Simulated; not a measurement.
# V2Cl4, r2SCAN: a self-consistent calculation at fixed positions

Program: an electronic-structure code (development build), plane waves with its own PAW datasets. The cell is a known structure type with other elements put in, at an estimated volume. It was generated, and needn't be a real material.

## Input

Lengths are in Å, energies in eV and positions fractional. Keys for the starting density, mixing and convergence are left out.

```yaml
crystal:
  lattice:
    - [5.94638813, 0.0, 0.0]
    - [0.0, 5.94638813, 0.0]
    - [0.0, 0.0, 3.90886821]
  atoms:
    - { symbol: V, position: [0.0, 0.0, 0.0], spin: 3.0 }
    - { symbol: V, position: [0.5, 0.5, 0.5], spin: 3.0 }
    - { symbol: Cl, position: [0.304, 0.304, 0.0] }
    - { symbol: Cl, position: [0.696, 0.696, 0.0] }
    - { symbol: Cl, position: [0.804, 0.196, 0.5] }
    - { symbol: Cl, position: [0.196, 0.804, 0.5] }
kpoints:
  mp_grid: { grid: [3, 3, 5], shift: [0.0, 0.0, 0.5] }
magnetization:
  spin_polarized: true
scf:
  occupations: { method: fermi_dirac, width: 0.0252 }
hamiltonian:
  pseudopotentials: { kind: paw }
  xc: r2scan
basis:
  ecutwfc: 500
```

## Result

- Free energy: -10178.0621 eV per cell, -1696.3437 eV per atom (its zero depends on the PAW datasets)
- Energy extrapolated to zero smearing: -10178.0621 eV per cell
- Valence electrons: 54
- k-points at the start of the run: 9
- Spin: collinear
- Total spin moment of the cell: about 6.0 μB

Electrons near each atom are the smooth valence density's integral over a sphere (radii in Å: V 1.40, Cl 1.28). The spheres may overlap, only waves up to 11 Å⁻¹ are summed, and the values aren't ionic charges. The spin moments are the program's own, from other spheres that don't overlap.

| Atom | Electrons | Spin moment, μB |
|---|---|---|
| V 1 | 11.76 | 2.56 |
| V 2 | 11.76 | 2.56 |
| Cl 3 | 6.27 | 0.00 |
| Cl 4 | 6.27 | 0.00 |
| Cl 5 | 6.27 | 0.00 |
| Cl 6 | 6.27 | 0.00 |

Long-wave Fourier components of the smooth valence density, as the integral over the cell of the density times exp(-iG·r), in electrons:

| h k l | d, Å | Re | Im |
|---|---|---|---|
| 1 1 0 | 4.205 | 22.0 | 0.00 |
| 1 -1 0 | 4.205 | 22.0 | 0.00 |
| 0 1 1 | 3.266 | 12.3 | 0.00 |
| 0 1 -1 | 3.266 | 12.3 | 0.00 |
| 1 0 1 | 3.266 | 12.3 | 0.00 |
| 1 0 -1 | 3.266 | 12.3 | 0.00 |
| 0 2 0 | 2.973 | 5.90 | 0.00 |
| 2 0 0 | 2.973 | 5.90 | 0.00 |
| 1 1 1 | 2.863 | -11.6 | 0.00 |
| 1 1 -1 | 2.863 | -11.6 | 0.00 |
| 1 -1 1 | 2.863 | 11.6 | 0.00 |
| 1 -1 -1 | 2.863 | 11.6 | 0.00 |
| 1 2 0 | 2.659 | 6.86 | 0.00 |
| 1 -2 0 | 2.659 | -6.86 | 0.00 |

This state isn't known to be the ground state.
